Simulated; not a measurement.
# Sm4As4Te4, PBE: a self-consistent calculation at fixed positions

Program: an electronic-structure code (development build), plane waves with its own PAW datasets. The cell is strained, with displaced atoms. It was generated, and needn't be a real material.

## Input

Lengths are in Å, energies in eV and positions fractional. Keys for the starting density, mixing and convergence are left out.

```yaml
crystal:
  lattice:
    - [7.56243, -0.119589, 0.20297]
    - [-0.064082, 4.121403, 0.012572]
    - [0.266195, 0.03077, 10.004305]
  atoms:
    - { symbol: Sm, position: [0.222619, 0.247478, 0.338183] }
    - { symbol: Sm, position: [0.272614, 0.746326, 0.8409] }
    - { symbol: Sm, position: [0.728023, 0.255456, 0.156302] }
    - { symbol: Sm, position: [0.764436, 0.742494, 0.663834] }
    - { symbol: As, position: [0.095971, 0.260907, 0.040471] }
    - { symbol: As, position: [0.410276, 0.755535, 0.537247] }
    - { symbol: As, position: [0.589562, 0.25135, 0.463894] }
    - { symbol: As, position: [0.90665, 0.756811, 0.957576] }
    - { symbol: Te, position: [0.084002, 0.246168, 0.652892] }
    - { symbol: Te, position: [0.412226, 0.741601, 0.148844] }
    - { symbol: Te, position: [0.593953, 0.247157, 0.847746] }
    - { symbol: Te, position: [0.915948, 0.742065, 0.35553] }
kpoints:
  mp_grid: { grid: [3, 5, 2], shift: [0.5, 0.0, 0.0] }
magnetization:
  spin_polarized: false
scf:
  occupations: { method: fermi_dirac }
  lower_state_search: "off"
hamiltonian:
  pseudopotentials: { kind: paw }
  xc: pbe
basis:
  ecutwfc: 420
```

## Result

- Free energy: -80318.1211 eV per cell, -6693.1768 eV per atom (its zero depends on the PAW datasets)
- Energy extrapolated to zero smearing: -80316.5389 eV per cell
- Valence electrons: 188
- k-points at the start of the run: 16
- Spin: not polarised

Electrons near each atom are the smooth valence density's integral over a sphere (radii in Å: Sm 1.40, As 1.40, Te 1.40). The spheres may overlap, only waves up to 11 Å⁻¹ are summed, and the values aren't ionic charges.

| Atom | Electrons |
|---|---|
| Sm 1 | 13.70 |
| Sm 2 | 13.70 |
| Sm 3 | 13.69 |
| Sm 4 | 13.73 |
| As 5 | 13.98 |
| As 6 | 14.03 |
| As 7 | 14.02 |
| As 8 | 13.99 |
| Te 9 | 14.17 |
| Te 10 | 14.20 |
| Te 11 | 14.22 |
| Te 12 | 14.19 |

Long-wave Fourier components of the smooth valence density, as its integral over the cell times exp(-iG·r), in electrons:

| h k l | d, Å | Re | Im |
|---|---|---|---|
| 0 0 1 | 9.993 | 0.32 | 1.18 |
| 1 0 0 | 7.551 | -0.05 | 0.43 |
| 1 0 1 | 6.186 | 9.89 | -0.52 |
| 1 0 -1 | 5.875 | 13.8 | 0.31 |
| 0 0 2 | 4.997 | 7.98 | 0.29 |
| 1 0 2 | 4.274 | 3.58 | 1.99 |
| 0 1 0 | 4.120 | -1.71 | 0.00 |
| 1 0 -2 | 4.068 | -4.67 | -1.79 |
| 0 1 1 | 3.819 | -11.2 | 0.96 |
| 0 1 -1 | 3.799 | 9.61 | -1.59 |
| 2 0 0 | 3.776 | -1.53 | -2.07 |
| 1 -1 0 | 3.666 | -0.57 | 0.66 |
| 2 0 1 | 3.596 | 9.31 | -0.48 |
| 1 1 0 | 3.570 | -0.09 | -1.25 |

This state isn't known to be the ground state.
